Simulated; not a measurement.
# TbTe, r2SCAN: a self-consistent calculation at fixed positions

Program: an electronic-structure code (development build), plane waves with its own PAW datasets. The cell is a known structure type with other elements put in, at an estimated volume. It was generated, and needn't be a real material.

## Input

Lengths are in Å, energies in eV and positions fractional. Keys for the starting density, mixing and convergence are left out.

```yaml
crystal:
  lattice:
    - [0.0, 3.120596, 3.120596]
    - [3.120596, 0.0, 3.120596]
    - [3.120596, 3.120596, 0.0]
  atoms:
    - { symbol: Tb, position: [0.0, 0.0, 0.0] }
    - { symbol: Te, position: [0.5, 0.5, 0.5] }
kpoints:
  mp_grid: { grid: [5, 5, 5], shift: [0.0, 0.0, 0.0] }
magnetization:
  spin_polarized: false
scf:
  occupations: { method: fermi_dirac }
  lower_state_search: standard
hamiltonian:
  pseudopotentials: { kind: paw }
  xc: r2scan
basis:
  ecutwfc: 500
```

## Result

- Free energy: -16949.7644 eV per cell, -8474.8822 eV per atom (its zero depends on the PAW datasets)
- Energy extrapolated to zero smearing: -16949.6675 eV per cell
- Valence electrons: 35
- k-points at the start of the run: 63 (the crystal's symmetry wasn't imposed)
- Spin: not polarised

Electrons near each atom are the smooth valence density's integral over a sphere (radii in Å: Tb 1.40, Te 1.40). The spheres may overlap, only waves up to 11 Å⁻¹ are summed, and the values aren't ionic charges.

| Atom | Electrons |
|---|---|
| Tb 1 | 16.82 |
| Te 2 | 14.33 |

Long-wave Fourier components of the smooth valence density, as its integral over the cell times exp(-iG·r), in electrons:

| h k l | d, Å | Re | Im |
|---|---|---|---|
| 1 1 1 | 3.603 | 2.24 | 0.00 |
| 0 0 1 | 3.603 | 2.24 | 0.00 |
| 0 1 0 | 3.603 | 2.24 | 0.00 |
| 1 0 0 | 3.603 | 2.24 | 0.00 |
| 0 1 1 | 3.121 | 21.7 | 0.00 |
| 1 0 1 | 3.121 | 21.7 | 0.00 |
| 1 1 0 | 3.121 | 21.7 | 0.00 |
| 1 1 2 | 2.207 | 15.5 | 0.00 |
| 1 2 1 | 2.207 | 15.5 | 0.00 |
| 1 -1 0 | 2.207 | 15.5 | 0.00 |
| 2 1 1 | 2.207 | 15.5 | 0.00 |
| 0 1 -1 | 2.207 | 15.5 | 0.00 |
| 1 0 -1 | 2.207 | 15.5 | 0.00 |
| 0 1 2 | 1.882 | 1.72 | 0.00 |

This state isn't known to be the ground state.
